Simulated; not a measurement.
# In5IYb, r2SCAN +U: a self-consistent calculation at fixed positions

Program: an electronic-structure code (development build), plane waves with its own PAW datasets. The cell is a known structure type with other elements put in, then strained and with its atoms displaced. It was generated, and needn't be a real material.

## Input

Lengths are in Å, energies in eV and positions fractional. Keys for the starting density, mixing and convergence are left out.

```yaml
crystal:
  lattice:
    - [4.736448, -0.034309, 0.028034]
    - [-0.034309, 4.815204, -0.047095]
    - [0.04492, -0.075462, 7.644124]
  atoms:
    - { symbol: In, position: [0.511238, 0.527698, 0.969875] }
    - { symbol: I, position: [0.017021, 0.933199, 0.478354] }
    - { symbol: In, position: [0.489857, 0.976534, 0.306971] }
    - { symbol: In, position: [0.020657, 0.468605, 0.320149] }
    - { symbol: In, position: [0.501951, 0.054663, 0.684521] }
    - { symbol: In, position: [0.000613, 0.518426, 0.779945] }
    - { symbol: Yb, position: [0.96314, 0.952801, 0.001348] }
kpoints:
  mp_grid: { grid: [4, 4, 3], shift: [0.5, 0.5, 0.5] }
magnetization:
  spin_polarized: false
scf:
  occupations: { method: gaussian, width: 0.1125 }
hamiltonian:
  pseudopotentials: { kind: paw }
  xc: r2scan
  hubbard:
    projectors: all-electron-ortho-atomic
    sites: [{ species: Yb, l: f, u_eff: 4.11 }]
basis:
  ecutwfc: 500
```

## Result

- Free energy: -49388.6681 eV per cell, -7055.5240 eV per atom (its zero depends on the PAW datasets)
- Energy extrapolated to zero smearing: -49388.6642 eV per cell
- Valence electrons: 106
- k-points at the start of the run: 24
- Spin: not polarised

Electrons near each atom are the smooth valence density's integral over a sphere (radii in Å: In 1.40, I 1.40, Yb 1.40). The spheres may overlap, only waves up to 11 Å⁻¹ are summed, and the values aren't ionic charges.

| Atom | Electrons |
|---|---|
| In 1 | 11.54 |
| I 2 | 15.39 |
| In 3 | 11.64 |
| In 4 | 11.61 |
| In 5 | 11.52 |
| In 6 | 11.64 |
| Yb 7 | 22.21 |

Eigenvalues of the Hubbard occupation matrices (for one spin):

- Yb 7 4f: 0.99 0.99 0.99 0.99 0.99 1.00 1.00

Long-wave Fourier components of the smooth valence density, as its integral over the cell times exp(-iG·r), in electrons:

| h k l | d, Å | Re | Im |
|---|---|---|---|
| 0 0 1 | 7.643 | 6.99 | 0.62 |
| 0 1 0 | 4.814 | 21.0 | 10.4 |
| 1 0 0 | 4.736 | 22.6 | 2.08 |
| 0 1 -1 | 4.110 | -8.61 | 8.91 |
| 1 0 1 | 4.047 | 0.00 | 4.47 |
| 0 1 1 | 4.038 | -4.82 | -0.76 |
| 1 0 -1 | 4.005 | 3.99 | 9.51 |
| 0 0 2 | 3.821 | 11.3 | 15.9 |
| 1 -1 0 | 3.400 | 3.04 | -6.18 |
| 1 1 0 | 3.352 | 1.24 | 11.9 |
| 1 -1 1 | 3.132 | 28.2 | 4.18 |
| 1 -1 -1 | 3.082 | 17.5 | 4.64 |
| 1 1 -1 | 3.076 | 24.0 | 3.48 |
| 1 1 1 | 3.064 | 14.8 | 3.21 |

This state isn't known to be the ground state.
